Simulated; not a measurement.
# Cd2Ca2Sn2, a composed functional: a self-consistent calculation at fixed positions

Program: an electronic-structure code (development build), plane waves with its own PAW datasets. The cell is a known structure type with other elements put in, then strained and with its atoms displaced. It was generated, and needn't be a real material.

## Input

Lengths are in Å, energies in eV and positions fractional. Keys for the starting density, mixing and convergence are left out.

```yaml
crystal:
  lattice:
    - [4.841605, -0.010813, 0.010906]
    - [-2.430167, 4.249487, 0.013981]
    - [0.016366, 0.033675, 7.292914]
  atoms:
    - { symbol: Cd, position: [0.299507, 0.682145, 0.290139] }
    - { symbol: Cd, position: [0.646423, 0.337708, 0.764822] }
    - { symbol: Ca, position: [0.02308, 0.985834, 0.049317] }
    - { symbol: Ca, position: [0.005668, 0.093826, 0.492768] }
    - { symbol: Sn, position: [0.353679, 0.696009, 0.741242] }
    - { symbol: Sn, position: [0.660608, 0.28565, 0.24054] }
kpoints:
  mp_grid: { grid: [3, 3, 2], shift: [0, 0, 0] }
magnetization:
  spin_polarized: false
scf:
  occupations: { method: fermi_dirac, width: 0.0183 }
hamiltonian:
  pseudopotentials: { kind: paw }
  xc:
    exchange: pbe
    correlation: pbe
    exx: { coeff: 0.163, omega: 0.224 }
basis:
  ecutwfc: 420
```

## Result

The hybrid ran on the mesh above. Its free energy and density were then corrected to a 4×4×3 mesh, by adding the change that a PBE run showed between the two meshes.

- Free energy: -32203.8078 eV per cell, -5367.3013 eV per atom (its zero depends on the PAW datasets)
- Valence electrons: 88
- k-points at the start of the run: 10
- Spin: not polarised

Electrons near each atom are the smooth valence density's integral over a sphere (radii in Å: Cd 1.40, Ca 1.40, Sn 1.40). The spheres may overlap, only waves up to 11 Å⁻¹ are summed, and the values aren't ionic charges.

| Atom | Electrons |
|---|---|
| Cd 1 | 18.92 |
| Cd 2 | 18.82 |
| Ca 3 | 8.46 |
| Ca 4 | 8.52 |
| Sn 5 | 12.34 |
| Sn 6 | 12.47 |

Long-wave Fourier components of the smooth valence density, as the integral over the cell of the density times exp(-iG·r), in electrons:

| h k l | d, Å | Re | Im |
|---|---|---|---|
| 0 0 1 | 7.293 | -3.25 | -2.54 |
| 0 1 0 | 4.244 | -8.05 | -2.75 |
| 1 -1 0 | 4.214 | -18.0 | -0.75 |
| 1 0 0 | 4.197 | -12.5 | -3.24 |
| 0 1 1 | 3.683 | 9.48 | -6.68 |
| 0 1 -1 | 3.653 | -6.18 | 3.56 |
| 1 0 1 | 3.651 | -10.6 | -2.60 |
| 1 -1 -1 | 3.649 | -6.19 | -14.3 |
| 1 -1 1 | 3.647 | 11.5 | -4.86 |
| 0 0 2 | 3.646 | -35.2 | 4.72 |
| 1 0 -1 | 3.625 | 10.4 | 12.5 |
| 0 1 2 | 2.778 | 20.7 | -7.64 |
| 1 0 2 | 2.764 | 32.5 | -5.34 |
| 1 -1 -2 | 2.758 | 33.4 | 11.8 |

This state isn't known to be the ground state.
